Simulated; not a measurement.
# O8Nb2In2, r2SCAN: a self-consistent calculation at fixed positions

Program: an electronic-structure code (development build), plane waves with its own PAW datasets. The cell is a known structure type with other elements put in, then strained and with its atoms displaced. It was generated, and needn't be a real material.

## Input

Lengths are in Å, energies in eV and positions fractional. Keys for the starting density, mixing and convergence are left out.

```yaml
crystal:
  lattice:
    - [4.816597, 0.010556, 0.002286]
    - [0.012621, 5.752416, -0.01666]
    - [-0.125458, -0.015153, 5.121752]
  atoms:
    - { symbol: O, position: [0.232589, 0.118071, 0.604436] }
    - { symbol: O, position: [0.76898, 0.115795, 0.899641] }
    - { symbol: O, position: [0.7592, 0.877629, 0.396721] }
    - { symbol: O, position: [0.235705, 0.887791, 0.100653] }
    - { symbol: O, position: [0.284295, 0.400442, 0.068675] }
    - { symbol: O, position: [0.717394, 0.392214, 0.437963] }
    - { symbol: O, position: [0.710125, 0.595621, 0.932723] }
    - { symbol: O, position: [0.292776, 0.606222, 0.551234] }
    - { symbol: Nb, position: [0.499143, 0.675464, 0.251622] }
    - { symbol: Nb, position: [0.504652, 0.334227, 0.745038] }
    - { symbol: In, position: [0.00955, 0.179914, 0.255659] }
    - { symbol: In, position: [0.990043, 0.821908, 0.750704] }
kpoints:
  mp_grid: { grid: [4, 3, 4], shift: [0.0, 0.0, 0.5] }
magnetization:
  spin_polarized: false
scf:
  occupations: { method: fermi_dirac, width: 0.033 }
  lower_state_search: "off"
hamiltonian:
  pseudopotentials: { kind: paw }
  xc: r2scan
basis:
  ecutwfc: 500
```

## Result

- Free energy: -24908.5552 eV per cell, -2075.7129 eV per atom (its zero depends on the PAW datasets)
- Energy extrapolated to zero smearing: -24908.5552 eV per cell
- Valence electrons: 100
- k-points at the start of the run: 24
- Spin: not polarised

Electrons near each atom are the smooth valence density's integral over a sphere (radii in Å: O 0.95, Nb 1.40, In 1.40). The spheres may overlap, only waves up to 11 Å⁻¹ are summed, and the values aren't ionic charges.

| Atom | Electrons |
|---|---|
| O 1 | 5.79 |
| O 2 | 5.78 |
| O 3 | 5.82 |
| O 4 | 5.80 |
| O 5 | 5.81 |
| O 6 | 5.83 |
| O 7 | 5.84 |
| O 8 | 5.85 |
| Nb 9 | 12.20 |
| Nb 10 | 11.98 |
| In 11 | 11.66 |
| In 12 | 11.59 |

Long-wave Fourier components of the smooth valence density, as its integral over the cell times exp(-iG·r), in electrons:

| h k l | d, Å | Re | Im |
|---|---|---|---|
| 0 1 0 | 5.752 | -1.90 | 0.07 |
| 0 0 1 | 5.122 | -0.84 | -0.39 |
| 1 0 0 | 4.815 | -2.01 | 0.27 |
| 0 1 -1 | 3.836 | -1.69 | 0.21 |
| 0 1 1 | 3.814 | 2.15 | 0.12 |
| 1 1 0 | 3.700 | 19.6 | -1.16 |
| 1 -1 0 | 3.685 | 20.7 | 0.52 |
| 1 0 -1 | 3.551 | 2.14 | -0.19 |
| 1 0 1 | 3.467 | -1.44 | 0.15 |
| 1 1 -1 | 3.031 | 23.1 | -0.51 |
| 1 -1 -1 | 3.012 | -23.8 | -1.01 |
| 1 -1 1 | 2.970 | 23.3 | 0.20 |
| 1 1 1 | 2.968 | -22.9 | 0.94 |
| 0 2 0 | 2.876 | -9.26 | 0.59 |

This state isn't known to be the ground state.
